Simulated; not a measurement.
# Ga4Se4, PBE: a self-consistent calculation at fixed positions

Program: an electronic-structure code (development build), plane waves with its own PAW datasets. The cell is disordered. It was generated, and needn't be a real material.

## Input

Lengths are in Å, energies in eV and positions fractional. Keys for the starting density, mixing and convergence are left out.

```yaml
crystal:
  lattice:
    - [5.468234, 0.871677, 0.451549]
    - [-0.024142, 6.266173, -0.852632]
    - [-0.955056, -0.643437, 5.72798]
  atoms:
    - { symbol: Ga, position: [0.203108, 0.016926, 0.137631] }
    - { symbol: Ga, position: [0.962017, 0.384835, 0.803347] }
    - { symbol: Ga, position: [0.48601, 0.259075, 0.90247] }
    - { symbol: Ga, position: [0.681247, 0.187586, 0.368667] }
    - { symbol: Se, position: [0.481805, 0.685434, 0.783379] }
    - { symbol: Se, position: [0.76484, 0.685302, 0.227361] }
    - { symbol: Se, position: [0.284365, 0.600736, 0.296567] }
    - { symbol: Se, position: [0.876635, 0.919809, 0.709947] }
kpoints:
  mp_grid: { grid: [4, 3, 3], shift: [0.5, 0.5, 0.5] }
magnetization:
  spin_polarized: false
scf:
  occupations: { method: fermi_dirac, width: 0.0491 }
  lower_state_search: "off"
hamiltonian:
  pseudopotentials: { kind: paw }
  xc: pbe
basis:
  ecutwfc: 420
```

## Result

- Free energy: -37007.2404 eV per cell, -4625.9051 eV per atom (its zero depends on the PAW datasets)
- Energy extrapolated to zero smearing: -37007.2198 eV per cell
- Valence electrons: 116
- k-points at the start of the run: 18
- Spin: not polarised

Electrons near each atom are the smooth valence density's integral over a sphere (radii in Å: Ga 1.40, Se 1.40). The spheres may overlap, only waves up to 11 Å⁻¹ are summed, and the values aren't ionic charges.

| Atom | Electrons |
|---|---|
| Ga 1 | 11.60 |
| Ga 2 | 11.62 |
| Ga 3 | 11.66 |
| Ga 4 | 11.60 |
| Se 5 | 14.71 |
| Se 6 | 14.71 |
| Se 7 | 14.71 |
| Se 8 | 14.76 |

Long-wave Fourier components of the smooth valence density, as its integral over the cell times exp(-iG·r), in electrons:

| h k l | d, Å | Re | Im |
|---|---|---|---|
| 0 1 0 | 6.093 | -3.71 | 10.6 |
| 0 0 1 | 5.658 | 10.1 | 0.31 |
| 1 0 0 | 5.488 | -7.31 | 9.58 |
| 0 1 -1 | 4.724 | -6.85 | -7.30 |
| 1 1 0 | 4.348 | 10.4 | 5.10 |
| 1 0 -1 | 4.079 | 4.79 | -12.3 |
| 1 1 -1 | 3.880 | -12.6 | -14.2 |
| 1 -1 0 | 3.852 | 7.76 | 5.60 |
| 1 0 1 | 3.813 | -12.9 | -7.31 |
| 0 1 1 | 3.739 | 5.12 | -2.30 |
| 1 -1 1 | 3.341 | -7.01 | -8.50 |
| 1 1 1 | 3.134 | -6.05 | -12.6 |
| 1 -1 -1 | 3.048 | 21.8 | -18.5 |
| 0 2 0 | 3.046 | -11.3 | -15.3 |

This state isn't known to be the ground state.
